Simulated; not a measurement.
# TbO, RPBE: a self-consistent calculation at fixed positions

Program: an electronic-structure code (development build), plane waves with its own PAW datasets. The cell is a known structure type with other elements put in, then strained and with its atoms displaced. It was generated, and needn't be a real material.

## Input

Lengths are in Å, energies in eV and positions fractional. Keys for the starting density, mixing and convergence are left out.

```yaml
crystal:
  lattice:
    - [0.048354, 2.611227, 2.510342]
    - [2.529065, 0.022284, 2.536412]
    - [2.514975, 2.623206, 0.036375]
  atoms:
    - { symbol: Tb, position: [0.953512, 0.167744, 0.912816] }
    - { symbol: O, position: [0.425706, 0.517223, 0.654968] }
kpoints:
  mp_grid: { grid: [6, 6, 6], shift: [0.0, 0.0, 0.0] }
magnetization:
  spin_polarized: false
scf:
  occupations: { method: fermi_dirac }
  lower_state_search: "off"
hamiltonian:
  pseudopotentials: { kind: paw }
  xc: rpbe
basis:
  ecutwfc: 420
```

## Result

- Free energy: -10521.5818 eV per cell, -5260.7909 eV per atom (its zero depends on the PAW datasets)
- Energy extrapolated to zero smearing: -10521.2238 eV per cell
- Valence electrons: 25
- k-points at the start of the run: 112
- Spin: not polarised

Electrons near each atom are the smooth valence density's integral over a sphere (radii in Å: Tb 1.40, O 0.95). The spheres may overlap, only waves up to 11 Å⁻¹ are summed, and the values aren't ionic charges.

| Atom | Electrons |
|---|---|
| Tb 1 | 17.19 |
| O 2 | 5.71 |

Long-wave Fourier components of the smooth valence density, as its integral over the cell times exp(-iG·r), in electrons:

| h k l | d, Å | Re | Im |
|---|---|---|---|
| 1 1 1 | 2.969 | 7.68 | 0.13 |
| 0 1 0 | 2.935 | 1.27 | -9.56 |
| 0 0 1 | 2.911 | 7.35 | 9.68 |
| 1 0 0 | 2.893 | 6.96 | 1.28 |
| 1 0 1 | 2.606 | 10.5 | 5.78 |
| 1 1 0 | 2.505 | 11.0 | -5.55 |
| 0 1 1 | 2.497 | 10.6 | -8.36 |
| 1 1 2 | 1.815 | 6.31 | -0.42 |
| 2 1 1 | 1.809 | 9.18 | 0.14 |
| 0 1 -1 | 1.802 | 1.49 | -4.69 |
| 1 -1 0 | 1.791 | 3.60 | 7.78 |
| 1 2 1 | 1.791 | 3.87 | -7.94 |
| 1 0 -1 | 1.747 | 6.42 | 0.83 |
| 2 1 2 | 1.571 | 3.39 | 4.79 |

This state isn't known to be the ground state.
